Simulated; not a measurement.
# Cl, a composed functional: a self-consistent calculation at fixed positions

Program: an electronic-structure code (development build), plane waves with its own PAW datasets. The system is an isolated atom, molecule or cluster in a periodic box.

## Input

Lengths are in Å, energies in eV and positions fractional. Keys for the starting density, mixing and convergence are left out.

```yaml
crystal:
  lattice:
    - [8.265157, 0.0, 0.0]
    - [0.0, 10.563607, 0.0]
    - [0.0, 0.0, 11.824153]
  atoms:
    - { symbol: Cl, position: [0.495443, 0.676605, 0.22595] }
kpoints:
  mp_grid: { grid: [1, 1, 1], shift: [0.0, 0.0, 0.0] }
magnetization:
  spin_polarized: false
scf:
  occupations: { method: fermi_dirac, width: 0.0113 }
  lower_state_search: "off"
hamiltonian:
  pseudopotentials: { kind: paw }
  xc:
    exchange: { pbe: { weight: 1.0, kappa: 0.978, mu: 0.1252 } }
    correlation: pbesol
basis:
  ecutwfc: 420
```

## Result

- Free energy: -1059.8332 eV per cell, -1059.8332 eV per atom (its zero depends on the PAW datasets)
- Energy extrapolated to zero smearing: -1059.8179 eV per cell
- Valence electrons: 7
- k-points at the start of the run: 1
- Spin: not polarised

Electrons near each atom are the smooth valence density's integral over a sphere (radii in Å: Cl 1.28). The spheres may overlap, only waves up to 11 Å⁻¹ are summed, and the values aren't ionic charges.

| Atom | Electrons |
|---|---|
| Cl 1 | 5.82 |

Long-wave Fourier components of the smooth valence density, as its integral over the cell times exp(-iG·r), in electrons:

| h k l | d, Å | Re | Im |
|---|---|---|---|
| 0 0 1 | 11.824 | 1.00 | -6.59 |
| 0 1 0 | 10.564 | -2.93 | 5.90 |
| 1 0 0 | 8.265 | -6.34 | -0.18 |
| 0 1 1 | 7.878 | 5.14 | 3.61 |
| 0 1 -1 | 7.878 | -5.98 | -1.91 |
| 1 0 1 | 6.774 | -1.08 | 5.94 |
| 1 0 -1 | 6.774 | -0.74 | -5.99 |
| 1 1 0 | 6.510 | 2.81 | -5.27 |
| 1 -1 0 | 6.510 | 2.50 | 5.42 |
| 0 0 2 | 5.912 | -5.51 | -1.72 |
| 1 1 1 | 5.702 | -4.56 | -3.40 |
| 1 1 -1 | 5.702 | 5.37 | 1.89 |
| 1 -1 1 | 5.702 | 5.47 | -1.58 |
| 1 -1 -1 | 5.702 | -4.75 | 3.14 |

This state isn't known to be the ground state.
